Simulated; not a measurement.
# La6Bi6, LDA: a self-consistent calculation at fixed positions

Program: an electronic-structure code (development build), plane waves with its own PAW datasets. The cell is a slab in vacuum. It was generated, and needn't be a real material.

## Input

Lengths are in Å, energies in eV and positions fractional. Keys for the starting density, mixing and convergence are left out.

```yaml
crystal:
  lattice:
    - [4.574977, 0.0, 0.0]
    - [0.07635, 6.657833, 0.0]
    - [0.0, 0.0, 25.95545]
  atoms:
    - { symbol: La, position: [0.241894, 0.748204, 0.047118] }
    - { symbol: La, position: [0.734255, 0.278005, 0.137172] }
    - { symbol: La, position: [0.222761, 0.785733, 0.227918] }
    - { symbol: La, position: [0.733131, 0.280716, 0.324153] }
    - { symbol: La, position: [0.228954, 0.806418, 0.408086] }
    - { symbol: La, position: [0.714344, 0.300662, 0.507007] }
    - { symbol: Bi, position: [0.258944, 0.248942, 0.04581] }
    - { symbol: Bi, position: [0.725931, 0.768808, 0.139565] }
    - { symbol: Bi, position: [0.24448, 0.261025, 0.227594] }
    - { symbol: Bi, position: [0.736795, 0.803188, 0.319769] }
    - { symbol: Bi, position: [0.233129, 0.283808, 0.409706] }
    - { symbol: Bi, position: [0.707579, 0.79902, 0.496366] }
kpoints:
  mp_grid: { grid: [4, 3, 1], shift: [0.0, 0.5, 0.0] }
magnetization:
  spin_polarized: false
scf:
  occupations: { method: gaussian, width: 0.0124 }
  lower_state_search: "off"
hamiltonian:
  pseudopotentials: { kind: paw }
  xc: lda
basis:
  ecutwfc: 420
```

## Result

- Free energy: -108979.8559 eV per cell, -9081.6547 eV per atom (its zero depends on the PAW datasets)
- Energy extrapolated to zero smearing: -108979.8552 eV per cell
- Valence electrons: 156
- k-points at the start of the run: 7
- Spin: not polarised

Electrons near each atom are the smooth valence density's integral over a sphere (radii in Å: La 1.40, Bi 1.40). The spheres may overlap, only waves up to 11 Å⁻¹ are summed, and the values aren't ionic charges.

| Atom | Electrons |
|---|---|
| La 1 | 8.14 |
| La 2 | 8.17 |
| La 3 | 8.18 |
| La 4 | 8.18 |
| La 5 | 8.20 |
| La 6 | 8.13 |
| Bi 7 | 12.96 |
| Bi 8 | 13.06 |
| Bi 9 | 13.04 |
| Bi 10 | 13.08 |
| Bi 11 | 13.06 |
| Bi 12 | 12.98 |

Long-wave Fourier components of the smooth valence density, as its integral over the cell times exp(-iG·r), in electrons:

| h k l | d, Å | Re | Im |
|---|---|---|---|
| 0 0 1 | 25.955 | -13.7 | -89.4 |
| 0 0 2 | 12.978 | 12.2 | -3.15 |
| 0 0 3 | 8.652 | -11.9 | -26.2 |
| 0 1 0 | 6.658 | 5.30 | -1.14 |
| 0 0 4 | 6.489 | 8.84 | -6.03 |
| 0 1 1 | 6.449 | -3.05 | -8.34 |
| 0 1 -1 | 6.449 | -1.92 | -0.86 |
| 0 1 2 | 5.924 | -0.07 | 0.95 |
| 0 1 -2 | 5.924 | -2.56 | -3.32 |
| 0 1 3 | 5.276 | -1.18 | -5.63 |
| 0 1 -3 | 5.276 | 2.61 | -7.64 |
| 0 0 5 | 5.191 | -7.98 | -9.29 |
| 0 1 4 | 4.647 | 4.11 | -4.55 |
| 0 1 -4 | 4.647 | -1.16 | -1.79 |

This state isn't known to be the ground state.
